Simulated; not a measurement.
# Na5SCoO2, r2SCAN: a self-consistent calculation at fixed positions

Program: an electronic-structure code (development build), plane waves with its own PAW datasets. The cell is a slab in vacuum. It was generated, and needn't be a real material.

## Input

Lengths are in Å, energies in eV and positions fractional. Keys for the starting density, mixing and convergence are left out.

```yaml
crystal:
  lattice:
    - [4.468106, 0.0, 0.0]
    - [0.015325, 7.81937, 0.0]
    - [0.0, 0.0, 12.942005]
  atoms:
    - { symbol: Na, position: [0.005772, 0.50165, 0.084277] }
    - { symbol: S, position: [0.510324, 0.494845, 0.259324] }
    - { symbol: Na, position: [0.490115, 0.249634, 0.087668] }
    - { symbol: Na, position: [0.985095, 0.250622, 0.257197] }
    - { symbol: Na, position: [0.510753, 0.747674, 0.088044] }
    - { symbol: Na, position: [0.014736, 0.74387, 0.251813] }
    - { symbol: Co, position: [0.00525, 0.995692, 0.086787] }
    - { symbol: O, position: [0.004208, 0.209225, 0.0892] }
    - { symbol: O, position: [0.994402, 0.775472, 0.080212] }
kpoints:
  mp_grid: { grid: [4, 3, 1], shift: [0.0, 0.5, 0.0] }
magnetization:
  spin_polarized: false
scf:
  occupations: { method: fermi_dirac }
  lower_state_search: "off"
hamiltonian:
  pseudopotentials: { kind: paw }
  xc: r2scan
basis:
  ecutwfc: 500
```

## Result

- Free energy: -14619.9682 eV per cell, -1624.4409 eV per atom (its zero depends on the PAW datasets)
- Energy extrapolated to zero smearing: -14619.8304 eV per cell
- Valence electrons: 80
- k-points at the start of the run: 7
- Spin: not polarised

Electrons near each atom are the smooth valence density's integral over a sphere (radii in Å: Na 1.40, S 1.32, Co 1.39, O 0.95). The spheres may overlap, only waves up to 11 Å⁻¹ are summed, and the values aren't ionic charges.

| Atom | Electrons |
|---|---|
| Na 1 | 8.43 |
| S 2 | 5.22 |
| Na 3 | 8.40 |
| Na 4 | 8.32 |
| Na 5 | 8.41 |
| Na 6 | 8.30 |
| Co 7 | 17.80 |
| O 8 | 5.77 |
| O 9 | 5.74 |

Long-wave Fourier components of the smooth valence density, as its integral over the cell times exp(-iG·r), in electrons:

| h k l | d, Å | Re | Im |
|---|---|---|---|
| 0 0 1 | 12.942 | 46.2 | -51.8 |
| 0 1 0 | 7.819 | 4.20 | 0.48 |
| 0 1 1 | 6.693 | 8.99 | 1.61 |
| 0 1 -1 | 6.693 | 9.21 | 0.41 |
| 0 0 2 | 6.471 | 2.57 | -44.6 |
| 0 1 2 | 4.985 | 10.2 | -8.22 |
| 0 1 -2 | 4.985 | 8.58 | 10.1 |
| 1 0 0 | 4.468 | 28.7 | -0.38 |
| 0 0 3 | 4.314 | -1.04 | -28.5 |
| 1 0 1 | 4.223 | 15.3 | -20.0 |
| 1 0 -1 | 4.223 | 15.4 | 18.8 |
| 0 2 0 | 3.910 | -13.4 | -0.81 |
| 1 1 0 | 3.883 | 12.6 | 0.24 |
| 1 -1 0 | 3.876 | 12.3 | -1.15 |

This state isn't known to be the ground state.
